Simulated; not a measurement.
# Ba2Ti2O6, r2SCAN +U: a self-consistent calculation at fixed positions

Program: an electronic-structure code (development build), plane waves with its own PAW datasets. The cell matches entry 2100858 of the Crystallography Open Database, at 0.960 times its volume per atom.

## Input

Lengths are in Å, energies in eV and positions fractional. Keys for the starting density, mixing and convergence are left out.

```yaml
crystal:
  lattice:
    - [3.94605866, 3.94605866, 0.0]
    - [0.0, 3.94605866, 3.96401412]
    - [3.94605866, 0.0, 3.96401412]
  atoms:
    - { symbol: Ba, position: [0.0, 0.0, 0.0] }
    - { symbol: Ba, position: [0.5, 0.5, 0.5] }
    - { symbol: Ti, position: [0.259, 0.241, 0.241] }
    - { symbol: Ti, position: [0.759, 0.741, 0.741] }
    - { symbol: O, position: [0.492, 0.008, 0.008] }
    - { symbol: O, position: [0.992, 0.508, 0.508] }
    - { symbol: O, position: [0.4925, 0.5075, 0.0075] }
    - { symbol: O, position: [0.9925, 0.0075, 0.5075] }
    - { symbol: O, position: [0.4925, 0.0075, 0.5075] }
    - { symbol: O, position: [0.9925, 0.5075, 0.0075] }
kpoints:
  mp_grid: { grid: [4, 4, 4], shift: [0.0, 0.0, 0.0] }
magnetization:
  spin_polarized: true
scf:
  occupations: { method: fermi_dirac }
hamiltonian:
  pseudopotentials: { kind: paw }
  xc: r2scan
  hubbard:
    projectors: all-electron-ortho-atomic
    sites: [{ species: Ti, l: d, u_eff: 6.2 }]
basis:
  ecutwfc: 500
```

## Result

- Free energy: -20357.1264 eV per cell, -2035.7126 eV per atom (its zero depends on the PAW datasets)
- Energy extrapolated to zero smearing: -20357.1264 eV per cell
- Valence electrons: 80
- k-points at the start of the run: 13
- Spin: collinear, with every site's spin moment under 0.01 μB

Electrons near each atom are the smooth valence density's integral over a sphere (radii in Å: Ba 1.40, Ti 1.40, O 0.95). The spheres may overlap, only waves up to 11 Å⁻¹ are summed, and the values aren't ionic charges.

| Atom | Electrons |
|---|---|
| Ba 1 | 7.48 |
| Ba 2 | 7.48 |
| Ti 3 | 11.77 |
| Ti 4 | 11.77 |
| O 5 | 5.82 |
| O 6 | 5.82 |
| O 7 | 5.81 |
| O 8 | 5.81 |
| O 9 | 5.81 |
| O 10 | 5.81 |

Long-wave Fourier components of the smooth valence density, as its integral over the cell times exp(-iG·r), in electrons:

| h k l | d, Å | Re | Im |
|---|---|---|---|
| 0 1 1 | 3.964 | -16.7 | -1.03 |
| 1 0 1 | 3.946 | -16.8 | 0.00 |
| 1 1 0 | 3.946 | -16.8 | 0.00 |
| 1 0 -1 | 2.797 | 10.5 | -2.43 |
| 1 1 2 | 2.797 | 10.5 | 2.43 |
| 1 2 1 | 2.797 | 10.5 | 2.43 |
| 1 -1 0 | 2.797 | 10.5 | -2.43 |
| 0 1 -1 | 2.790 | 10.5 | 0.00 |
| 2 1 1 | 2.790 | 10.5 | 0.00 |
| 0 0 2 | 2.282 | 14.2 | -3.39 |
| 0 2 0 | 2.282 | 14.2 | -3.39 |
| 2 0 0 | 2.282 | 14.2 | 3.39 |
| 2 2 2 | 2.282 | 14.2 | -3.39 |
| 0 2 2 | 1.982 | 28.7 | -1.47 |

This state isn't known to be the ground state.
